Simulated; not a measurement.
# As4Na2Fe2, PBE0: a self-consistent calculation at fixed positions

Program: an electronic-structure code (development build), plane waves with its own PAW datasets. The cell is a known structure type with other elements put in, then strained and with its atoms displaced. It was generated, and needn't be a real material.

## Input

Lengths are in Å, energies in eV and positions fractional. Keys for the starting density, mixing and convergence are left out.

```yaml
crystal:
  lattice:
    - [-0.005189, 0.006143, 5.508235]
    - [6.386537, 0.000618, -0.006005]
    - [3.196399, 5.526182, -2.75096]
  atoms:
    - { symbol: As, position: [0.839148, 0.06205, 0.226924] }
    - { symbol: As, position: [0.653641, 0.919323, 0.780356] }
    - { symbol: As, position: [0.124858, 0.303045, 0.77684] }
    - { symbol: As, position: [0.360554, 0.722832, 0.209093] }
    - { symbol: Na, position: [0.268986, 0.737831, 0.531381] }
    - { symbol: Na, position: [0.714125, 0.287053, 0.430076] }
    - { symbol: Fe, position: [0.05052, 0.979264, 0.004313] }
    - { symbol: Fe, position: [0.486163, 0.974337, 0.016087] }
kpoints:
  mp_grid: { grid: [3, 2, 2], shift: [0, 0, 0] }
magnetization:
  spin_polarized: false
scf:
  occupations: { method: gaussian, width: 0.0298 }
hamiltonian:
  pseudopotentials: { kind: paw }
  xc: pbe0
basis:
  ecutwfc: 420
```

## Result

The hybrid ran on the mesh above. Its free energy and density were then corrected to a 4×3×3 mesh, by adding the change that a PBE run showed between the two meshes.

- Free energy: -31354.2503 eV per cell, -3919.2813 eV per atom (its zero depends on the PAW datasets)
- Valence electrons: 110
- k-points at the start of the run: 8
- Spin: not polarised

Electrons near each atom are the smooth valence density's integral over a sphere (radii in Å: As 1.40, Na 1.40, Fe 1.40). The spheres may overlap, only waves up to 11 Å⁻¹ are summed, and the values aren't ionic charges.

| Atom | Electrons |
|---|---|
| As 1 | 14.14 |
| As 2 | 14.09 |
| As 3 | 14.25 |
| As 4 | 15.50 |
| Na 5 | 8.49 |
| Na 6 | 8.46 |
| Fe 7 | 17.01 |
| Fe 8 | 16.93 |

Long-wave Fourier components of the smooth valence density, as its integral over the cell times exp(-iG·r), in electrons:

| h k l | d, Å | Re | Im |
|---|---|---|---|
| 0 1 1 | 5.531 | 42.2 | 1.09 |
| 0 1 0 | 5.530 | 43.2 | 6.28 |
| 0 0 1 | 5.529 | 23.6 | -3.52 |
| 1 0 0 | 4.935 | -2.88 | -3.17 |
| 1 0 -1 | 4.926 | -3.32 | -9.80 |
| 1 -1 -1 | 4.175 | 14.4 | -7.13 |
| 1 1 0 | 4.167 | 13.7 | -5.13 |
| 1 -1 0 | 3.334 | -15.7 | 32.8 |
| 1 1 1 | 3.331 | -12.0 | -42.6 |
| 1 -1 -2 | 3.329 | -12.9 | -45.2 |
| 1 1 -1 | 3.325 | -13.2 | 31.7 |
| 0 2 1 | 3.193 | 9.21 | 5.21 |
| 0 1 2 | 3.193 | 22.3 | 1.24 |
| 0 1 -1 | 3.192 | 20.4 | 7.33 |

This state isn't known to be the ground state.
